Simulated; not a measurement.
# Sn, r2SCAN: a self-consistent calculation at fixed positions

Program: an electronic-structure code (development build), plane waves with its own PAW datasets. The system is an isolated atom, molecule or cluster in a periodic box.

## Input

Lengths are in Å, energies in eV and positions fractional. Keys for the starting density, mixing and convergence are left out.

```yaml
crystal:
  lattice:
    - [9.514187, 0.0, 0.0]
    - [0.0, 8.951863, 0.0]
    - [0.0, 0.0, 9.573672]
  atoms:
    - { symbol: Sn, position: [0.222504, 0.159732, 0.052959] }
kpoints:
  mp_grid: { grid: [1, 1, 1], shift: [0.0, 0.0, 0.0] }
magnetization:
  spin_polarized: false
scf:
  occupations: { method: fermi_dirac }
  lower_state_search: "off"
hamiltonian:
  pseudopotentials: { kind: paw }
  xc: r2scan
basis:
  ecutwfc: 500
```

## Result

- Free energy: -6034.6751 eV per cell, -6034.6751 eV per atom (its zero depends on the PAW datasets)
- Energy extrapolated to zero smearing: -6034.4842 eV per cell
- Valence electrons: 14
- k-points at the start of the run: 1
- Spin: not polarised

Electrons near each atom are the smooth valence density's integral over a sphere (radii in Å: Sn 1.40). The spheres may overlap, only waves up to 11 Å⁻¹ are summed, and the values aren't ionic charges.

| Atom | Electrons |
|---|---|
| Sn 1 | 11.95 |

Long-wave Fourier components of the smooth valence density, as its integral over the cell times exp(-iG·r), in electrons:

| h k l | d, Å | Re | Im |
|---|---|---|---|
| 0 0 1 | 9.574 | 12.3 | -4.26 |
| 1 0 0 | 9.514 | 2.24 | -12.8 |
| 0 1 0 | 8.952 | 6.94 | -10.9 |
| 1 0 1 | 6.748 | -1.94 | -12.0 |
| 1 0 -1 | 6.748 | 5.91 | -10.7 |
| 0 1 1 | 6.539 | 2.81 | -11.8 |
| 0 1 -1 | 6.539 | 9.48 | -7.53 |
| 1 1 0 | 6.520 | -8.93 | -8.15 |
| 1 -1 0 | 6.520 | 11.2 | -4.65 |
| 1 1 1 | 5.389 | -10.5 | -4.51 |
| 1 1 -1 | 5.389 | -5.44 | -10.0 |
| 1 -1 1 | 5.389 | 8.51 | -7.57 |
| 1 -1 -1 | 5.389 | 11.4 | -0.70 |
| 0 0 2 | 4.787 | 8.54 | -6.70 |

This state isn't known to be the ground state.
